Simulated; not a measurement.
# As4H8, PBE: a self-consistent calculation at fixed positions

Program: an electronic-structure code (development build), plane waves with its own PAW datasets. The cell is a known structure type with other elements put in, then strained and with its atoms displaced. It was generated, and needn't be a real material.

## Input

Lengths are in Å, energies in eV and positions fractional. Keys for the starting density, mixing and convergence are left out.

```yaml
crystal:
  lattice:
    - [5.471644, -0.074293, 0.025198]
    - [-0.045202, 3.409587, 0.070193]
    - [0.029063, 0.133063, 6.331477]
  atoms:
    - { symbol: As, position: [0.254331, 0.249796, 0.376217] }
    - { symbol: As, position: [0.235316, 0.783495, 0.858675] }
    - { symbol: As, position: [0.772897, 0.240512, 0.116309] }
    - { symbol: As, position: [0.728465, 0.765313, 0.599234] }
    - { symbol: H, position: [0.007837, 0.242634, 0.67583] }
    - { symbol: H, position: [0.488312, 0.726306, 0.160609] }
    - { symbol: H, position: [0.55059, 0.260318, 0.817517] }
    - { symbol: H, position: [0.953592, 0.752342, 0.316129] }
    - { symbol: H, position: [0.134309, 0.248056, 0.080516] }
    - { symbol: H, position: [0.356659, 0.716875, 0.578138] }
    - { symbol: H, position: [0.653649, 0.244417, 0.423516] }
    - { symbol: H, position: [0.858991, 0.72773, 0.931345] }
kpoints:
  mp_grid: { grid: [4, 5, 3], shift: [0.0, 0.5, 0.0] }
magnetization:
  spin_polarized: false
scf:
  occupations: { method: fermi_dirac }
  lower_state_search: "off"
hamiltonian:
  pseudopotentials: { kind: paw }
  xc: pbe
basis:
  ecutwfc: 420
```

## Result

- Free energy: -19541.2607 eV per cell, -1628.4384 eV per atom (its zero depends on the PAW datasets)
- Energy extrapolated to zero smearing: -19541.1955 eV per cell
- Valence electrons: 68
- k-points at the start of the run: 31
- Spin: not polarised

Electrons near each atom are the smooth valence density's integral over a sphere (radii in Å: As 1.40, H 0.66). The spheres may overlap, only waves up to 11 Å⁻¹ are summed, and the values aren't ionic charges.

| Atom | Electrons |
|---|---|
| As 1 | 13.64 |
| As 2 | 13.66 |
| As 3 | 13.71 |
| As 4 | 13.70 |
| H 5 | 0.53 |
| H 6 | 0.52 |
| H 7 | 0.53 |
| H 8 | 0.54 |
| H 9 | 0.59 |
| H 10 | 0.60 |
| H 11 | 0.58 |
| H 12 | 0.57 |

Long-wave Fourier components of the smooth valence density, as its integral over the cell times exp(-iG·r), in electrons:

| h k l | d, Å | Re | Im |
|---|---|---|---|
| 0 0 1 | 6.327 | -1.89 | -0.14 |
| 1 0 0 | 5.470 | 1.04 | 0.28 |
| 1 0 1 | 4.159 | 5.61 | -0.86 |
| 1 0 -1 | 4.118 | 1.96 | 1.24 |
| 0 1 0 | 3.406 | 3.61 | -0.30 |
| 0 0 2 | 3.164 | 2.41 | 0.17 |
| 0 1 1 | 3.053 | -25.2 | -0.36 |
| 0 1 -1 | 2.948 | 26.4 | -3.74 |
| 1 -1 0 | 2.927 | 0.48 | 1.18 |
| 1 1 0 | 2.857 | 0.16 | -2.14 |
| 1 0 2 | 2.751 | 34.1 | 6.10 |
| 2 0 0 | 2.735 | -34.8 | -1.04 |
| 1 0 -2 | 2.727 | -34.9 | 5.09 |
| 1 -1 -1 | 2.688 | -26.7 | 0.29 |

This state isn't known to be the ground state.
